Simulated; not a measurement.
# Zr2I6, PBE: a self-consistent calculation at fixed positions

Program: an electronic-structure code (development build), plane waves with its own PAW datasets. The cell matches entry 5910008 of the Crystallography Open Database, at 1.009 times its volume per atom.

## Input

Lengths are in Å, energies in eV and positions fractional. Keys for the starting density, mixing and convergence are left out.

```yaml
crystal:
  lattice:
    - [3.635779, 6.29735, 0.0]
    - [-3.635779, 6.29735, 0.0]
    - [0.0, 0.0, 6.659744]
  atoms:
    - { symbol: Zr, position: [0.0, 0.0, 0.0] }
    - { symbol: Zr, position: [0.0, 0.0, 0.5] }
    - { symbol: I, position: [0.325, 0.675, 0.25] }
    - { symbol: I, position: [0.325, 0.0, 0.75] }
    - { symbol: I, position: [0.0, 0.325, 0.25] }
    - { symbol: I, position: [0.675, 0.325, 0.75] }
    - { symbol: I, position: [0.675, 0.0, 0.25] }
    - { symbol: I, position: [0.0, 0.675, 0.75] }
kpoints:
  mp_grid: { grid: [3, 3, 3], shift: [0.0, 0.0, 0.5] }
magnetization:
  spin_polarized: false
scf:
  occupations: { method: fermi_dirac }
  lower_state_search: "off"
hamiltonian:
  pseudopotentials: { kind: paw }
  xc: pbe
basis:
  ecutwfc: 420
```

## Result

- Free energy: -53452.7608 eV per cell, -6681.5951 eV per atom (its zero depends on the PAW datasets)
- Energy extrapolated to zero smearing: -53452.6622 eV per cell
- Valence electrons: 126
- k-points at the start of the run: 6
- Spin: not polarised

Electrons near each atom are the smooth valence density's integral over a sphere (radii in Å: Zr 1.40, I 1.40). The spheres may overlap, only waves up to 11 Å⁻¹ are summed, and the values aren't ionic charges.

| Atom | Electrons |
|---|---|
| Zr 1 | 9.98 |
| Zr 2 | 9.98 |
| I 3 | 15.13 |
| I 4 | 15.13 |
| I 5 | 15.13 |
| I 6 | 15.13 |
| I 7 | 15.13 |
| I 8 | 15.13 |

Long-wave Fourier components of the smooth valence density, as its integral over the cell times exp(-iG·r), in electrons:

| h k l | d, Å | Re | Im |
|---|---|---|---|
| 0 1 0 | 6.297 | 22.4 | 0.00 |
| 1 0 0 | 6.297 | 22.4 | 0.00 |
| 1 1 0 | 6.297 | 22.4 | 0.00 |
| 1 -1 0 | 3.636 | -20.6 | 0.00 |
| 1 2 0 | 3.636 | -20.6 | 0.00 |
| 2 1 0 | 3.636 | -20.6 | 0.00 |
| 0 0 2 | 3.330 | -53.1 | 0.00 |
| 1 -1 1 | 3.191 | 55.1 | 0.00 |
| 1 -1 -1 | 3.191 | -55.1 | 0.00 |
| 1 2 1 | 3.191 | 55.1 | 0.00 |
| 1 2 -1 | 3.191 | -55.1 | 0.00 |
| 2 1 1 | 3.191 | -55.1 | 0.00 |
| 2 1 -1 | 3.191 | 55.1 | 0.00 |
| 0 2 0 | 3.149 | 8.51 | 0.00 |

This state isn't known to be the ground state.
